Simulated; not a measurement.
# HfO2Ir2, PBE0: a self-consistent calculation at fixed positions

Program: an electronic-structure code (development build), plane waves with its own PAW datasets. The cell is a known structure type with other elements put in, then strained and with its atoms displaced. It was generated, and needn't be a real material.

## Input

Lengths are in Å, energies in eV and positions fractional. Keys for the starting density, mixing and convergence are left out.

```yaml
crystal:
  lattice:
    - [0.000376, 3.298244, 0.000257]
    - [3.297261, 0.000376, -0.00011]
    - [1.648993, 1.648905, -5.211684]
  atoms:
    - { symbol: Hf, position: [0.996807, 0.009029, 0.989368] }
    - { symbol: O, position: [0.303299, 0.742898, 0.48757] }
    - { symbol: O, position: [0.72207, 0.292153, 0.498694] }
    - { symbol: Ir, position: [0.34463, 0.332706, 0.304013], spin: 1.0 }
    - { symbol: Ir, position: [0.654492, 0.656067, 0.680488], spin: 1.0 }
kpoints:
  mp_grid: { grid: [3, 3, 2], shift: [0, 0, 0] }
magnetization:
  spin_polarized: true
scf:
  occupations: { method: fermi_dirac, width: 0.1135 }
hamiltonian:
  pseudopotentials: { kind: paw }
  xc: pbe0
basis:
  ecutwfc: 420
```

## Result

The hybrid ran on the mesh above. Its free energy and density were then corrected to a 6×6×4 mesh, by adding the change that a PBE run showed between the two meshes.

- Free energy: -40712.1648 eV per cell, -8142.4330 eV per atom (its zero depends on the PAW datasets)
- Valence electrons: 72
- k-points at the start of the run: 10
- Spin: collinear
- Total spin moment of the cell: about 0.0 μB

Electrons near each atom are the smooth valence density's integral over a sphere (radii in Å: Hf 1.40, O 0.95, Ir 1.40). The spheres may overlap, only waves up to 11 Å⁻¹ are summed, and the values aren't ionic charges. The spin moments are the program's own, from other spheres that don't overlap.

| Atom | Electrons | Spin moment, μB |
|---|---|---|
| Hf 1 | 24.15 | -0.01 |
| O 2 | 6.15 | -0.01 |
| O 3 | 6.15 | 0.01 |
| Ir 4 | 17.02 | 0.04 |
| Ir 5 | 17.32 | -0.03 |

Long-wave Fourier components of the smooth valence density, as its integral over the cell times exp(-iG·r), in electrons:

| h k l | d, Å | Re | Im |
|---|---|---|---|
| 0 0 1 | 5.212 | 1.19 | 0.52 |
| 1 0 0 | 3.145 | 3.87 | 0.49 |
| 1 0 1 | 3.144 | 8.24 | 0.87 |
| 0 1 1 | 3.144 | 7.28 | -1.02 |
| 0 1 0 | 3.144 | 5.42 | -1.31 |
| 0 0 2 | 2.606 | 11.5 | 1.61 |
| 1 0 -1 | 2.392 | 31.4 | -1.61 |
| 1 0 2 | 2.392 | 27.9 | 3.72 |
| 0 1 2 | 2.392 | 27.6 | 3.12 |
| 0 1 -1 | 2.392 | 30.3 | -2.11 |
| 1 1 1 | 2.332 | 21.7 | 2.79 |
| 1 -1 0 | 2.332 | 22.2 | 0.39 |
| 1 1 0 | 2.129 | 14.3 | -1.84 |
| 1 1 2 | 2.129 | 14.9 | -0.01 |

This state isn't known to be the ground state.
